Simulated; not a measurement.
# Bi2Pb2Te2Se3, r2SCAN: a self-consistent calculation at fixed positions

Program: an electronic-structure code (development build), plane waves with its own PAW datasets. The cell is a known structure type with other elements put in, at an estimated volume. It was generated, and needn't be a real material.

## Input

Lengths are in Å, energies in eV and positions fractional. Keys for the starting density, mixing and convergence are left out.

```yaml
crystal:
  lattice:
    - [2.201105, 3.812424, 0.0]
    - [-2.201105, 3.812424, 0.0]
    - [0.0, 0.0, 17.517426]
  atoms:
    - { symbol: Bi, position: [0.0, 0.0, 0.19477] }
    - { symbol: Bi, position: [0.0, 0.0, 0.80523] }
    - { symbol: Pb, position: [0.33333, 0.33334, 0.60123] }
    - { symbol: Pb, position: [0.66667, 0.66666, 0.39877] }
    - { symbol: Te, position: [0.33333, 0.33334, 0.9106] }
    - { symbol: Te, position: [0.66667, 0.66666, 0.0894] }
    - { symbol: Se, position: [0.33333, 0.33334, 0.29817] }
    - { symbol: Se, position: [0.66667, 0.66666, 0.70183] }
    - { symbol: Se, position: [0.0, 0.0, 0.5] }
kpoints:
  mp_grid: { grid: [5, 5, 1], shift: [0.0, 0.0, 0.0] }
magnetization:
  spin_polarized: false
scf:
  occupations: { method: fermi_dirac, width: 0.0178 }
  lower_state_search: "off"
hamiltonian:
  pseudopotentials: { kind: paw }
  xc: r2scan
basis:
  ecutwfc: 500
```

## Result

- Free energy: -79092.1432 eV per cell, -8788.0159 eV per atom (its zero depends on the PAW datasets)
- Energy extrapolated to zero smearing: -79092.1432 eV per cell
- Valence electrons: 138
- k-points at the start of the run: 5
- Spin: not polarised

Electrons near each atom are the smooth valence density's integral over a sphere (radii in Å: Bi 1.40, Pb 1.40, Te 1.40, Se 1.40). The spheres may overlap, only waves up to 11 Å⁻¹ are summed, and the values aren't ionic charges.

| Atom | Electrons |
|---|---|
| Bi 1 | 12.61 |
| Bi 2 | 12.61 |
| Pb 3 | 11.84 |
| Pb 4 | 11.84 |
| Te 5 | 14.01 |
| Te 6 | 14.01 |
| Se 7 | 14.98 |
| Se 8 | 14.98 |
| Se 9 | 14.99 |

Long-wave Fourier components of the smooth valence density, as its integral over the cell times exp(-iG·r), in electrons:

| h k l | d, Å | Re | Im |
|---|---|---|---|
| 0 0 1 | 17.517 | -10.6 | 0.00 |
| 0 0 2 | 8.759 | -10.4 | 0.00 |
| 0 0 3 | 5.839 | -8.39 | 0.00 |
| 0 0 4 | 4.379 | -5.41 | 0.00 |
| 0 1 0 | 3.812 | -0.95 | 0.00 |
| 1 0 0 | 3.812 | -0.95 | 0.00 |
| 1 1 0 | 3.812 | -0.95 | 0.00 |
| 0 1 1 | 3.725 | -5.25 | 0.00 |
| 0 1 -1 | 3.725 | -3.37 | 0.00 |
| 1 0 1 | 3.725 | -5.25 | 0.00 |
| 1 0 -1 | 3.725 | -3.37 | 0.00 |
| 1 1 1 | 3.725 | -3.37 | 0.00 |
| 1 1 -1 | 3.725 | -5.25 | 0.00 |
| 0 0 5 | 3.503 | -20.9 | 0.00 |

This state isn't known to be the ground state.
